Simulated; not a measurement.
# Zn2Te2N4H8, a composed functional: a self-consistent calculation at fixed positions

Program: an electronic-structure code (development build), plane waves with its own PAW datasets. The cell is a slab in vacuum. It was generated, and needn't be a real material.

## Input

Lengths are in Å, energies in eV and positions fractional. Keys for the starting density, mixing and convergence are left out.

```yaml
crystal:
  lattice:
    - [4.103868, 0.0, 0.0]
    - [1.274104, 7.282783, 0.0]
    - [0.0, 0.0, 14.956442]
  atoms:
    - { symbol: Zn, position: [0.757429, 0.473298, 0.446821] }
    - { symbol: Zn, position: [0.24255, 0.562716, 0.216022] }
    - { symbol: Te, position: [0.789687, 0.371156, 0.155393] }
    - { symbol: Te, position: [0.208748, 0.646512, 0.381807] }
    - { symbol: "N", position: [0.827783, 0.207068, 0.386776] }
    - { symbol: "N", position: [0.169043, 0.819296, 0.155257] }
    - { symbol: H, position: [0.821084, 0.20887, 0.321695] }
    - { symbol: H, position: [0.184884, 0.808883, 0.092127] }
    - { symbol: H, position: [0.050763, 0.148413, 0.404534] }
    - { symbol: H, position: [0.951428, 0.892173, 0.17471] }
    - { symbol: "N", position: [0.596362, 0.085936, 0.419671] }
    - { symbol: "N", position: [0.398263, 0.944119, 0.187245] }
    - { symbol: H, position: [0.597101, 0.090676, 0.023059] }
    - { symbol: H, position: [0.396076, 0.932943, 0.255714] }
    - { symbol: H, position: [0.754008, 0.963971, 0.406094] }
    - { symbol: H, position: [0.249417, 0.067883, 0.174492] }
kpoints:
  mp_grid: { grid: [5, 3, 1], shift: [0.5, 0.0, 0.0] }
magnetization:
  spin_polarized: false
scf:
  occupations: { method: fermi_dirac }
  lower_state_search: "off"
hamiltonian:
  pseudopotentials: { kind: paw }
  xc:
    exchange: { pbe: { weight: 1.0, kappa: 1.052, mu: 0.1937 } }
    correlation: { pbe: { weight: 1.0, beta: 0.0713 } }
basis:
  ecutwfc: 420
```

## Result

- Free energy: -22187.5440 eV per cell, -1386.7215 eV per atom (its zero depends on the PAW datasets)
- Energy extrapolated to zero smearing: -22187.4319 eV per cell
- Valence electrons: 84
- k-points at the start of the run: 8
- Spin: not polarised

Electrons near each atom are the smooth valence density's integral over a sphere (radii in Å: Zn 1.40, Te 1.40, N 1.02, H 0.66). The spheres may overlap, only waves up to 11 Å⁻¹ are summed, and the values aren't ionic charges.

| Atom | Electrons |
|---|---|
| Zn 1 | 11.13 |
| Zn 2 | 11.38 |
| Te 3 | 14.08 |
| Te 4 | 14.22 |
| N 5 | 5.51 |
| N 6 | 5.52 |
| H 7 | 1.04 |
| H 8 | 1.09 |
| H 9 | 1.04 |
| H 10 | 0.99 |
| N 11 | 5.02 |
| N 12 | 5.36 |
| H 13 | 0.45 |
| H 14 | 0.96 |
| H 15 | 0.96 |
| H 16 | 0.96 |

Long-wave Fourier components of the smooth valence density, as its integral over the cell times exp(-iG·r), in electrons:

| h k l | d, Å | Re | Im |
|---|---|---|---|
| 0 0 1 | 14.956 | -14.1 | -58.4 |
| 0 0 2 | 7.478 | -7.93 | 4.21 |
| 0 1 0 | 7.283 | -23.0 | 1.74 |
| 0 1 1 | 6.548 | 10.8 | 13.6 |
| 0 1 -1 | 6.548 | 4.19 | -17.7 |
| 0 1 2 | 5.217 | -2.04 | -7.64 |
| 0 1 -2 | 5.217 | 5.76 | -2.77 |
| 0 0 3 | 4.986 | -22.4 | -22.2 |
| 0 1 3 | 4.114 | 4.97 | 8.50 |
| 0 1 -3 | 4.114 | 12.8 | 0.13 |
| 1 0 0 | 4.043 | 4.58 | -0.07 |
| 1 0 1 | 3.902 | -6.67 | -8.66 |
| 1 0 -1 | 3.902 | 6.10 | -0.98 |
| 1 1 0 | 3.825 | 21.8 | -1.23 |

This state isn't known to be the ground state.
